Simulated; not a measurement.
# NbNaO3, PBE with spin-orbit coupling: a self-consistent calculation at fixed positions

Program: an electronic-structure code (development build), plane waves with its own PAW datasets. The cell matches entry 1011064 of the Crystallography Open Database, at 1.006 times its volume per atom.

## Input

Lengths are in Å, energies in eV and positions fractional. Keys for the starting density, mixing and convergence are left out.

```yaml
crystal:
  lattice:
    - [3.913538, 0.0, 0.0]
    - [0.0, 3.913538, 0.0]
    - [0.0, 0.0, 3.913538]
  atoms:
    - { symbol: Nb, position: [0.5, 0.5, 0.5], spin: 1, spin_axis: [0.0, 0.0, 1.0] }
    - { symbol: Na, position: [0.0, 0.0, 0.0] }
    - { symbol: O, position: [0.5, 0.5, 0.0] }
    - { symbol: O, position: [0.0, 0.5, 0.5] }
    - { symbol: O, position: [0.5, 0.0, 0.5] }
kpoints:
  mp_grid: { grid: [5, 5, 5], shift: [0.5, 0.5, 0.5] }
magnetization:
  noncollinear: true
  spin_orbit: true
scf:
  occupations: { method: fermi_dirac }
hamiltonian:
  pseudopotentials: { kind: paw_fr }
  xc: pbe
basis:
  ecutwfc: 420
```

## Result

- Free energy: -7746.9578 eV per cell, -1549.3916 eV per atom (its zero depends on the PAW datasets)
- Energy extrapolated to zero smearing: -7746.9578 eV per cell
- Valence electrons: 40
- k-points at the start of the run: 18
- Spin: spinor wavefunctions, with every site's spin moment under 0.01 μB

Electrons near each atom are the smooth valence density's integral over a sphere (radii in Å: Nb 1.40, Na 1.40, O 0.95). The spheres may overlap, only waves up to 11 Å⁻¹ are summed, and the values aren't ionic charges.

| Atom | Electrons |
|---|---|
| Nb 1 | 12.26 |
| Na 2 | 8.23 |
| O 3 | 5.79 |
| O 4 | 5.79 |
| O 5 | 5.79 |

Long-wave Fourier components of the smooth valence density, as its integral over the cell times exp(-iG·r), in electrons:

| h k l | d, Å | Re | Im |
|---|---|---|---|
| 0 0 1 | 3.913 | -6.21 | 0.00 |
| 0 1 0 | 3.913 | -6.21 | 0.00 |
| 1 0 0 | 3.913 | -6.21 | 0.00 |
| 0 1 1 | 2.767 | 8.17 | 0.00 |
| 0 1 -1 | 2.767 | 8.17 | 0.00 |
| 1 0 1 | 2.767 | 8.17 | 0.00 |
| 1 0 -1 | 2.767 | 8.17 | 0.00 |
| 1 1 0 | 2.767 | 8.17 | 0.00 |
| 1 -1 0 | 2.767 | 8.17 | 0.00 |
| 1 1 1 | 2.260 | 11.8 | 0.00 |
| 1 1 -1 | 2.260 | 11.8 | 0.00 |
| 1 -1 1 | 2.260 | 11.8 | 0.00 |
| 1 -1 -1 | 2.260 | 11.8 | 0.00 |
| 0 0 2 | 1.957 | 17.7 | 0.00 |

This state isn't known to be the ground state.
